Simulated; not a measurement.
# WOBr4, r2SCAN: a self-consistent calculation at fixed positions

Program: an electronic-structure code (development build), plane waves with its own PAW datasets. The cell is a slab in vacuum. It was generated, and needn't be a real material.

## Input

Lengths are in Å, energies in eV and positions fractional. Keys for the starting density, mixing and convergence are left out.

```yaml
crystal:
  lattice:
    - [4.239015, 0.0, 0.0]
    - [2.229749, -6.430367, 0.0]
    - [0.0, 0.0, 17.896915]
  atoms:
    - { symbol: W, position: [0.24318, 0.991013, 0.180924] }
    - { symbol: O, position: [0.809917, 0.997255, 0.176694] }
    - { symbol: Br, position: [0.180244, 0.335356, 0.110678] }
    - { symbol: Br, position: [0.427765, 0.80388, 0.06142] }
    - { symbol: Br, position: [0.487815, 0.659828, 0.248007] }
    - { symbol: Br, position: [0.229305, 0.195681, 0.294479] }
kpoints:
  mp_grid: { grid: [5, 3, 1], shift: [0.0, 0.0, 0.0] }
magnetization:
  spin_polarized: false
scf:
  occupations: { method: fermi_dirac }
  lower_state_search: "off"
hamiltonian:
  pseudopotentials: { kind: paw }
  xc: r2scan
basis:
  ecutwfc: 500
```

## Result

- Free energy: -22140.1205 eV per cell, -3690.0201 eV per atom (its zero depends on the PAW datasets)
- Energy extrapolated to zero smearing: -22140.1194 eV per cell
- Valence electrons: 48
- k-points at the start of the run: 8
- Spin: not polarised

Electrons near each atom are the smooth valence density's integral over a sphere (radii in Å: W 1.40, O 0.95, Br 1.40). The spheres may overlap, only waves up to 11 Å⁻¹ are summed, and the values aren't ionic charges.

| Atom | Electrons |
|---|---|
| W 1 | 12.43 |
| O 2 | 5.65 |
| Br 3 | 6.03 |
| Br 4 | 6.07 |
| Br 5 | 6.08 |
| Br 6 | 6.10 |

Long-wave Fourier components of the smooth valence density, as the integral over the cell of the density times exp(-iG·r), in electrons:

| h k l | d, Å | Re | Im |
|---|---|---|---|
| 0 0 1 | 17.897 | 18.2 | -38.0 |
| 0 0 2 | 8.948 | -17.7 | -21.8 |
| 0 1 0 | 6.430 | 15.1 | 0.62 |
| 0 1 1 | 6.052 | 5.44 | -10.0 |
| 0 1 -1 | 6.052 | 6.99 | 15.9 |
| 0 0 3 | 5.966 | -13.0 | 3.36 |
| 0 1 2 | 5.222 | -5.88 | -8.03 |
| 0 1 -2 | 5.222 | -10.3 | 12.0 |
| 0 0 4 | 4.474 | -0.59 | 4.46 |
| 0 1 3 | 4.373 | -11.9 | 2.46 |
| 0 1 -3 | 4.373 | -10.7 | -3.06 |
| 1 1 0 | 4.046 | -2.26 | -13.6 |
| 1 0 0 | 4.005 | -3.32 | -14.7 |
| 1 1 1 | 3.946 | -10.9 | -3.62 |

This state isn't known to be the ground state.
